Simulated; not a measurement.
# H6Er2O6, PBE: a self-consistent calculation at fixed positions

Program: an electronic-structure code (development build), plane waves with its own PAW datasets. The cell is strained, with displaced atoms. It was generated, and needn't be a real material.

## Input

Lengths are in Å, energies in eV and positions fractional. Keys for the starting density, mixing and convergence are left out.

```yaml
crystal:
  lattice:
    - [6.407084, 0.000528, 0.016304]
    - [-3.203085, 5.467111, -0.125899]
    - [0.009211, -0.076813, 3.527325]
  atoms:
    - { symbol: H, position: [0.245477, 0.163083, 0.254871] }
    - { symbol: H, position: [0.089662, 0.223876, 0.750528] }
    - { symbol: H, position: [0.855941, 0.092494, 0.245711] }
    - { symbol: H, position: [0.772577, 0.877085, 0.763053] }
    - { symbol: H, position: [0.919974, 0.762057, 0.275846] }
    - { symbol: H, position: [0.135855, 0.895939, 0.748533] }
    - { symbol: Er, position: [0.343756, 0.694366, 0.276295] }
    - { symbol: Er, position: [0.676677, 0.341467, 0.799901] }
    - { symbol: O, position: [0.382851, 0.297144, 0.2318] }
    - { symbol: O, position: [0.103072, 0.406726, 0.746719] }
    - { symbol: O, position: [0.705578, 0.105139, 0.248368] }
    - { symbol: O, position: [0.605483, 0.682577, 0.757615] }
    - { symbol: O, position: [0.91917, 0.595572, 0.255977] }
    - { symbol: O, position: [0.330848, 0.92429, 0.77149] }
kpoints:
  mp_grid: { grid: [3, 4, 5], shift: [0.5, 0.5, 0.0] }
magnetization:
  spin_polarized: false
scf:
  occupations: { method: fermi_dirac }
  lower_state_search: "off"
hamiltonian:
  pseudopotentials: { kind: paw }
  xc: pbe
basis:
  ecutwfc: 420
```

## Result

- Free energy: -27678.1913 eV per cell, -1977.0137 eV per atom (its zero depends on the PAW datasets)
- Energy extrapolated to zero smearing: -27677.5614 eV per cell
- Valence electrons: 86
- k-points at the start of the run: 30
- Spin: not polarised

Electrons near each atom are the smooth valence density's integral over a sphere (radii in Å: H 0.66, Er 1.40, O 0.95). The spheres may overlap, only waves up to 11 Å⁻¹ are summed, and the values aren't ionic charges.

| Atom | Electrons |
|---|---|
| H 1 | 1.37 |
| H 2 | 0.76 |
| H 3 | 0.97 |
| H 4 | 0.72 |
| H 5 | 0.88 |
| H 6 | 0.69 |
| Er 7 | 19.89 |
| Er 8 | 19.93 |
| O 9 | 5.92 |
| O 10 | 5.68 |
| O 11 | 5.81 |
| O 12 | 5.66 |
| O 13 | 5.78 |
| O 14 | 5.70 |

Long-wave Fourier components of the smooth valence density, as its integral over the cell times exp(-iG·r), in electrons:

| h k l | d, Å | Re | Im |
|---|---|---|---|
| 1 0 0 | 5.528 | -20.0 | 0.69 |
| 1 -1 0 | 5.526 | -22.2 | -0.76 |
| 0 1 0 | 5.463 | -18.2 | 0.69 |
| 0 0 1 | 3.525 | 3.46 | -0.65 |
| 2 -1 0 | 3.204 | 20.0 | -0.67 |
| 1 1 0 | 3.167 | 18.2 | -4.92 |
| 1 -2 0 | 3.166 | 19.2 | 4.46 |
| 0 1 -1 | 3.022 | -17.5 | -3.51 |
| 1 -1 1 | 3.008 | 14.8 | -4.07 |
| 1 0 -1 | 2.996 | 14.8 | 4.83 |
| 1 0 1 | 2.949 | -18.2 | 5.63 |
| 1 -1 -1 | 2.937 | -15.9 | -7.92 |
| 0 1 1 | 2.905 | 15.1 | -8.57 |
| 2 0 0 | 2.764 | -15.4 | 2.92 |

This state isn't known to be the ground state.
